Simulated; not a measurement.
# Sc2Si4, HSE06: a self-consistent calculation at fixed positions

Program: an electronic-structure code (development build), plane waves with its own PAW datasets. The cell is strained, with displaced atoms. It was generated, and needn't be a real material.

## Input

Lengths are in Å, energies in eV and positions fractional. Keys for the starting density, mixing and convergence are left out.

```yaml
crystal:
  lattice:
    - [3.595821, -0.053666, -3.73448]
    - [-1.812079, 3.100938, 0.0305]
    - [3.662092, 0.059207, 3.797044]
  atoms:
    - { symbol: Sc, position: [0.004801, 0.050967, 0.03761] }
    - { symbol: Sc, position: [0.512485, 0.964949, 0.498155] }
    - { symbol: Si, position: [0.477959, 0.701664, 0.965478] }
    - { symbol: Si, position: [0.883713, 0.614493, 0.378705] }
    - { symbol: Si, position: [0.085472, 0.370669, 0.572075] }
    - { symbol: Si, position: [0.605769, 0.383613, 0.101894] }
kpoints:
  mp_grid: { grid: [2, 4, 2], shift: [0, 0, 0] }
magnetization:
  spin_polarized: false
scf:
  occupations: { method: fermi_dirac, width: 0.0327 }
hamiltonian:
  pseudopotentials: { kind: paw }
  xc: hse06
basis:
  ecutwfc: 420
```

## Result

The hybrid ran on the mesh above. Its free energy and density were then corrected to a 4×6×4 mesh, by adding the change that a PBE run showed between the two meshes.

- Free energy: -6811.8800 eV per cell, -1135.3133 eV per atom (its zero depends on the PAW datasets)
- Valence electrons: 38
- k-points at the start of the run: 12
- Spin: not polarised

Electrons near each atom are the smooth valence density's integral over a sphere (radii in Å: Sc 1.40, Si 1.40). The spheres may overlap, only waves up to 11 Å⁻¹ are summed, and the values aren't ionic charges.

| Atom | Electrons |
|---|---|
| Sc 1 | 9.91 |
| Sc 2 | 9.85 |
| Si 3 | 4.46 |
| Si 4 | 4.77 |
| Si 5 | 4.05 |
| Si 6 | 5.13 |

Long-wave Fourier components of the smooth valence density, as its integral over the cell times exp(-iG·r), in electrons:

| h k l | d, Å | Re | Im |
|---|---|---|---|
| 0 0 1 | 4.889 | 0.19 | -3.86 |
| 1 0 0 | 4.747 | -0.42 | 2.09 |
| 1 0 -1 | 3.764 | 7.41 | 1.30 |
| 1 -1 0 | 3.263 | 0.06 | 3.95 |
| 0 1 -1 | 3.220 | 0.26 | -2.08 |
| 1 0 1 | 3.134 | 10.6 | -1.54 |
| 1 -1 1 | 3.130 | 11.3 | -1.63 |
| 0 1 0 | 3.101 | 9.32 | -0.33 |
| 0 0 2 | 2.445 | 10.7 | -2.45 |
| 1 -1 -1 | 2.429 | 10.7 | 1.06 |
| 2 -1 0 | 2.407 | 10.2 | -0.52 |
| 0 1 -2 | 2.407 | 10.5 | 1.71 |
| 2 0 0 | 2.373 | 10.6 | -1.36 |
| 1 1 -1 | 2.359 | 11.0 | -0.06 |

This state isn't known to be the ground state.
